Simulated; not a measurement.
# O7SrAl2B2Ca2IP, a composed functional: a self-consistent calculation at fixed positions

Program: an electronic-structure code (development build), plane waves with its own PAW datasets. The cell is a stack of two films. It was generated, and needn't be a real material.

## Input

Lengths are in Å, energies in eV and positions fractional. Keys for the starting density, mixing and convergence are left out.

```yaml
crystal:
  lattice:
    - [4.71478, -0.002004, 0.001951]
    - [2.353993, 7.98024, 0.011705]
    - [0.003658, 0.011882, 8.858944]
  atoms:
    - { symbol: O, position: [0.944656, 0.061525, 0.347717] }
    - { symbol: O, position: [0.532081, 0.723903, 0.055753] }
    - { symbol: O, position: [0.884765, 0.744713, 0.245714] }
    - { symbol: O, position: [0.384282, 0.785904, 0.357145] }
    - { symbol: O, position: [0.731991, 0.313131, 0.103686] }
    - { symbol: O, position: [0.56491, 0.378525, 0.452085] }
    - { symbol: O, position: [0.127468, 0.353054, 0.339593] }
    - { symbol: Sr, position: [0.217626, 0.51044, 0.08312] }
    - { symbol: Al, position: [0.046034, 0.867581, 0.390469] }
    - { symbol: Al, position: [0.855686, 0.268274, 0.31428] }
    - { symbol: B, position: [0.279422, 0.385468, 0.478922] }
    - { symbol: B, position: [0.5901, 0.755222, 0.215736] }
    - { symbol: Ca, position: [0.330351, 0.417446, 0.695329] }
    - { symbol: Ca, position: [0.537569, 0.0062, 0.903185] }
    - { symbol: I, position: [0.657321, 0.752766, 0.603546] }
    - { symbol: P, position: [0.931024, 0.209751, 0.805823] }
kpoints:
  mp_grid: { grid: [4, 3, 2], shift: [0.0, 0.5, 0.5] }
magnetization:
  spin_polarized: false
scf:
  occupations: { method: fermi_dirac }
  lower_state_search: "off"
hamiltonian:
  pseudopotentials: { kind: paw }
  xc: { exchange: r2scan, correlation: pbesol }
basis:
  ecutwfc: 500
```

## Result

- Free energy: -20910.4828 eV per cell, -1306.9052 eV per atom (its zero depends on the PAW datasets)
- Energy extrapolated to zero smearing: -20910.4372 eV per cell
- Valence electrons: 106
- k-points at the start of the run: 12
- Spin: not polarised

Electrons near each atom are the smooth valence density's integral over a sphere (radii in Å: O 0.95, Sr 1.40, Al 1.40, B 1.15, Ca 1.40, I 1.40, P 1.39). The spheres may overlap, only waves up to 11 Å⁻¹ are summed, and the values aren't ionic charges.

| Atom | Electrons |
|---|---|
| O 1 | 5.96 |
| O 2 | 5.74 |
| O 3 | 5.92 |
| O 4 | 5.96 |
| O 5 | 5.57 |
| O 6 | 5.93 |
| O 7 | 5.93 |
| Sr 8 | 7.95 |
| Al 9 | 4.63 |
| Al 10 | 4.32 |
| B 11 | 4.25 |
| B 12 | 4.21 |
| Ca 13 | 8.74 |
| Ca 14 | 8.24 |
| I 15 | 15.10 |
| P 16 | 4.15 |

Long-wave Fourier components of the smooth valence density, as its integral over the cell times exp(-iG·r), in electrons:

| h k l | d, Å | Re | Im |
|---|---|---|---|
| 0 0 1 | 8.859 | -9.45 | -11.2 |
| 0 1 0 | 7.981 | -11.1 | 8.31 |
| 0 1 1 | 5.938 | 4.87 | -1.39 |
| 0 1 -1 | 5.922 | 0.47 | -7.51 |
| 1 0 0 | 4.523 | -15.3 | 7.76 |
| 1 1 0 | 4.521 | -8.11 | -0.87 |
| 0 0 2 | 4.429 | -0.10 | -3.15 |
| 1 1 1 | 4.029 | -2.15 | -8.68 |
| 1 0 1 | 4.028 | -2.37 | -15.0 |
| 1 0 -1 | 4.028 | 0.56 | 12.2 |
| 1 1 -1 | 4.024 | 2.61 | 13.7 |
| 0 2 0 | 3.991 | -17.2 | 17.3 |
| 0 1 2 | 3.877 | 11.9 | 21.2 |
| 0 1 -2 | 3.869 | -17.2 | -17.1 |

This state isn't known to be the ground state.
